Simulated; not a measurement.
# Ru2Te4, PBE: a self-consistent calculation at fixed positions

Program: an electronic-structure code (development build), plane waves with its own PAW datasets. The cell is strained, with displaced atoms. It was generated, and needn't be a real material.

## Input

Lengths are in Å, energies in eV and positions fractional. Keys for the starting density, mixing and convergence are left out.

```yaml
crystal:
  lattice:
    - [5.301789, 0.033609, 0.079815]
    - [0.040677, 6.354853, 0.033235]
    - [0.060513, 0.020819, 4.019282]
  atoms:
    - { symbol: Ru, position: [0.984383, 0.001966, 0.948065] }
    - { symbol: Ru, position: [0.433737, 0.531321, 0.472044] }
    - { symbol: Te, position: [0.177121, 0.318284, 0.982679] }
    - { symbol: Te, position: [0.771504, 0.629465, 0.00787] }
    - { symbol: Te, position: [0.752496, 0.123509, 0.555353] }
    - { symbol: Te, position: [0.325244, 0.885924, 0.51074] }
kpoints:
  mp_grid: { grid: [4, 3, 5], shift: [0.0, 0.0, 0.0] }
magnetization:
  spin_polarized: false
scf:
  occupations: { method: fermi_dirac }
  lower_state_search: "off"
hamiltonian:
  pseudopotentials: { kind: paw }
  xc: pbe
basis:
  ecutwfc: 420
```

## Result

- Free energy: -39674.5151 eV per cell, -6612.4192 eV per atom (its zero depends on the PAW datasets)
- Energy extrapolated to zero smearing: -39674.4741 eV per cell
- Valence electrons: 96
- k-points at the start of the run: 31
- Spin: not polarised

Electrons near each atom are the smooth valence density's integral over a sphere (radii in Å: Ru 1.40, Te 1.40). The spheres may overlap, only waves up to 11 Å⁻¹ are summed, and the values aren't ionic charges.

| Atom | Electrons |
|---|---|
| Ru 1 | 15.98 |
| Ru 2 | 15.28 |
| Te 3 | 14.38 |
| Te 4 | 14.15 |
| Te 5 | 14.54 |
| Te 6 | 14.39 |

Long-wave Fourier components of the smooth valence density, as its integral over the cell times exp(-iG·r), in electrons:

| h k l | d, Å | Re | Im |
|---|---|---|---|
| 0 1 0 | 6.354 | 5.29 | -0.49 |
| 1 0 0 | 5.300 | 2.90 | -1.48 |
| 1 1 0 | 4.095 | 13.9 | -6.57 |
| 1 -1 0 | 4.045 | 17.6 | 12.3 |
| 0 0 1 | 4.018 | 0.20 | 7.16 |
| 0 1 1 | 3.412 | -1.68 | 4.19 |
| 0 1 -1 | 3.380 | -9.25 | -12.3 |
| 1 0 1 | 3.249 | 26.9 | 10.8 |
| 0 2 0 | 3.177 | 14.2 | -6.78 |
| 1 0 -1 | 3.156 | 30.9 | 0.33 |
| 1 1 1 | 2.912 | -26.6 | -0.81 |
| 1 -1 1 | 2.874 | 24.3 | -7.68 |
| 1 -1 -1 | 2.827 | 28.9 | -6.38 |
| 1 1 -1 | 2.826 | -22.4 | -7.01 |

This state isn't known to be the ground state.
